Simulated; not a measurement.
# GaO2Cu, PBE0: a self-consistent calculation at fixed positions

Program: an electronic-structure code (development build), plane waves with its own PAW datasets. The cell is strained, with displaced atoms. It was generated, and needn't be a real material.

## Input

Lengths are in Å, energies in eV and positions fractional. Keys for the starting density, mixing and convergence are left out.

```yaml
crystal:
  lattice:
    - [0.775395, -1.300463, -2.700221]
    - [0.03432, 1.545019, -2.717569]
    - [5.196862, 1.357645, 2.655753]
  atoms:
    - { symbol: Ga, position: [0.501259, 0.503739, 0.499711], spin: 0.0 }
    - { symbol: O, position: [0.115344, 0.113595, 0.334321], spin: 0.0 }
    - { symbol: O, position: [0.886172, 0.891749, 0.670955], spin: 0.0 }
    - { symbol: Cu, position: [0.983509, 0.006478, 0.997688], spin: 1.0 }
kpoints:
  mp_grid: { grid: [4, 4, 2], shift: [0, 0, 0] }
magnetization:
  spin_polarized: true
scf:
  occupations: { method: fermi_dirac }
hamiltonian:
  pseudopotentials: { kind: paw }
  xc: pbe0
basis:
  ecutwfc: 420
```

## Result

The hybrid ran on the mesh above. Its free energy and density were then corrected to a 7×7×3 mesh, by adding the change that a PBE run showed between the two meshes.

- Free energy: -11542.8790 eV per cell, -2885.7198 eV per atom (its zero depends on the PAW datasets)
- Valence electrons: 44
- k-points at the start of the run: 20
- Spin: collinear, with every site's spin moment under 0.01 μB

Electrons near each atom are the smooth valence density's integral over a sphere (radii in Å: Ga 1.40, O 0.95, Cu 1.40). The spheres may overlap, only waves up to 11 Å⁻¹ are summed, and the values aren't ionic charges.

| Atom | Electrons |
|---|---|
| Ga 1 | 12.75 |
| O 2 | 5.78 |
| O 3 | 5.79 |
| Cu 4 | 18.77 |

Long-wave Fourier components of the smooth valence density, as the integral over the cell of the density times exp(-iG·r), in electrons:

| h k l | d, Å | Re | Im |
|---|---|---|---|
| 0 0 1 | 5.716 | 0.58 | 0.33 |
| 0 0 2 | 2.858 | 18.6 | 0.60 |
| 1 1 -1 | 2.705 | 12.0 | 0.92 |
| 1 1 0 | 2.615 | 23.2 | 0.56 |
| 0 1 0 | 2.576 | 11.4 | -0.46 |
| 1 0 0 | 2.550 | 11.2 | 1.42 |
| 0 1 -1 | 2.489 | 22.8 | -0.93 |
| 1 0 -1 | 2.469 | 22.8 | 1.11 |
| 1 1 -2 | 2.304 | 13.7 | 0.08 |
| 0 1 1 | 2.230 | 13.5 | -0.27 |
| 1 0 1 | 2.211 | 13.3 | 1.55 |
| 1 1 1 | 2.147 | -1.56 | 1.39 |
| 0 1 -2 | 2.070 | -1.45 | -0.72 |
| 1 0 -2 | 2.060 | -1.48 | 0.79 |

This state isn't known to be the ground state.
